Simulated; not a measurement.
# Hg2I4, PBE: a self-consistent calculation at fixed positions

Program: an electronic-structure code (development build), plane waves with its own PAW datasets. The cell is a slab in vacuum. It was generated, and needn't be a real material.

## Input

Lengths are in Å, energies in eV and positions fractional. Keys for the starting density, mixing and convergence are left out.

```yaml
crystal:
  lattice:
    - [4.301819, 0.0, 0.0]
    - [0.005584, -4.304313, 0.0]
    - [0.0, 0.0, 27.54015655]
  atoms:
    - { symbol: Hg, position: [0.727599, 0.278977, 0.30864022] }
    - { symbol: Hg, position: [0.245431, 0.798324, 0.52012076] }
    - { symbol: I, position: [0.25361, 0.238505, 0.36553915] }
    - { symbol: I, position: [0.29865, 0.260066, 0.58340415] }
    - { symbol: I, position: [0.711938, 0.782126, 0.4566728] }
    - { symbol: I, position: [0.736331, 0.778827, 0.69135978] }
kpoints:
  mp_grid: { grid: [4, 4, 1], shift: [0.5, 0.5, 0.0] }
magnetization:
  spin_polarized: false
scf:
  occupations: { method: fermi_dirac }
  lower_state_search: "off"
hamiltonian:
  pseudopotentials: { kind: paw }
  xc: pbe
efield:
  axis: 3
  dipole_correction: true
basis:
  ecutwfc: 420
```

## Result

- Free energy: -57677.4727 eV per cell, -9612.9121 eV per atom (its zero depends on the PAW datasets)
- Energy extrapolated to zero smearing: -57677.3404 eV per cell
- Valence electrons: 108
- k-points at the start of the run: 8
- Spin: not polarised

Electrons near each atom are the smooth valence density's integral over a sphere (radii in Å: Hg 1.40, I 1.40). The spheres may overlap, only waves up to 11 Å⁻¹ are summed, and the values aren't ionic charges.

| Atom | Electrons |
|---|---|
| Hg 1 | 18.59 |
| Hg 2 | 18.62 |
| I 3 | 15.12 |
| I 4 | 15.06 |
| I 5 | 15.11 |
| I 6 | 14.89 |

Long-wave Fourier components of the smooth valence density, as its integral over the cell times exp(-iG·r), in electrons:

| h k l | d, Å | Re | Im |
|---|---|---|---|
| 0 0 1 | 27.540 | -75.0 | -8.96 |
| 0 0 2 | 13.770 | 12.6 | 7.75 |
| 0 0 3 | 9.180 | 15.7 | 3.51 |
| 0 0 4 | 6.885 | 3.71 | -14.9 |
| 0 0 5 | 5.508 | -27.9 | 16.6 |
| 0 0 6 | 4.590 | 19.7 | -7.87 |
| 0 1 0 | 4.304 | 6.83 | -0.97 |
| 1 0 0 | 4.302 | -10.0 | 0.17 |
| 0 1 1 | 4.253 | -34.4 | -2.61 |
| 0 1 -1 | 4.253 | 20.8 | -9.80 |
| 1 0 1 | 4.250 | 11.4 | 12.4 |
| 1 0 -1 | 4.250 | 2.93 | 12.0 |
| 0 1 2 | 4.108 | 23.6 | 20.2 |
| 0 1 -2 | 4.108 | -10.8 | 23.5 |

This state isn't known to be the ground state.
